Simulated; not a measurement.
# Co2Bi2S6, a composed functional: a self-consistent calculation at fixed positions

Program: an electronic-structure code (development build), plane waves with its own PAW datasets. The cell is a known structure type with other elements put in, at an estimated volume. It was generated, and needn't be a real material.

## Input

Lengths are in Å, energies in eV and positions fractional. Keys for the starting density, mixing and convergence are left out.

```yaml
crystal:
  lattice:
    - [3.164468, 5.481017, 0.0]
    - [-3.164468, 5.481017, 0.0]
    - [-3.164468, 1.827002, 6.606203]
  atoms:
    - { symbol: Co, position: [0.3291, 0.3418, 0.9873] }
    - { symbol: Co, position: [0.67128, 0.65744, 0.01394] }
    - { symbol: Bi, position: [0.0567, 0.8866, 0.17] }
    - { symbol: Bi, position: [0.9424, 0.1152, 0.8271] }
    - { symbol: S, position: [0.7651, 0.1362, 0.2603] }
    - { symbol: S, position: [0.0987, 0.5048, 0.2603] }
    - { symbol: S, position: [0.3965, 0.8384, 0.2603] }
    - { symbol: S, position: [0.2303, 0.8648, 0.7413] }
    - { symbol: S, position: [0.9049, 0.489, 0.7413] }
    - { symbol: S, position: [0.6061, 0.1636, 0.7413] }
kpoints:
  mp_grid: { grid: [4, 4, 3], shift: [0.0, 0.5, 0.0] }
magnetization:
  spin_polarized: false
scf:
  occupations: { method: gaussian, width: 0.0201 }
  lower_state_search: "off"
hamiltonian:
  pseudopotentials: { kind: paw }
  xc: { exchange: r2scan, correlation: pbe }
basis:
  ecutwfc: 500
```

## Result

- Free energy: -40497.5299 eV per cell, -4049.7530 eV per atom (its zero depends on the PAW datasets)
- Energy extrapolated to zero smearing: -40497.5284 eV per cell
- Valence electrons: 100
- k-points at the start of the run: 24
- Spin: not polarised

Electrons near each atom are the smooth valence density's integral over a sphere (radii in Å: Co 1.39, Bi 1.40, S 1.32). The spheres may overlap, only waves up to 11 Å⁻¹ are summed, and the values aren't ionic charges.

| Atom | Electrons |
|---|---|
| Co 1 | 15.81 |
| Co 2 | 15.80 |
| Bi 3 | 14.23 |
| Bi 4 | 14.35 |
| S 5 | 5.63 |
| S 6 | 5.63 |
| S 7 | 5.63 |
| S 8 | 5.69 |
| S 9 | 5.69 |
| S 10 | 5.69 |

Long-wave Fourier components of the smooth valence density, as its integral over the cell times exp(-iG·r), in electrons:

| h k l | d, Å | Re | Im |
|---|---|---|---|
| 0 0 1 | 6.606 | 41.5 | 0.00 |
| 0 1 1 | 5.283 | 8.74 | 0.09 |
| 1 0 0 | 5.283 | 8.73 | 0.07 |
| 1 1 0 | 5.283 | 8.73 | -0.07 |
| 0 1 0 | 4.796 | 2.25 | -0.35 |
| 1 0 -1 | 4.796 | 2.24 | -0.37 |
| 1 1 1 | 4.796 | 2.24 | 0.37 |
| 1 1 -1 | 3.675 | -9.60 | -0.28 |
| 0 1 2 | 3.675 | -9.59 | 0.28 |
| 1 0 1 | 3.675 | -9.60 | 0.28 |
| 0 0 2 | 3.303 | -1.72 | -0.20 |
| 0 1 -1 | 3.212 | -20.5 | -0.04 |
| 1 0 -2 | 3.212 | -20.5 | -0.05 |
| 1 1 2 | 3.212 | -20.5 | 0.05 |

This state isn't known to be the ground state.
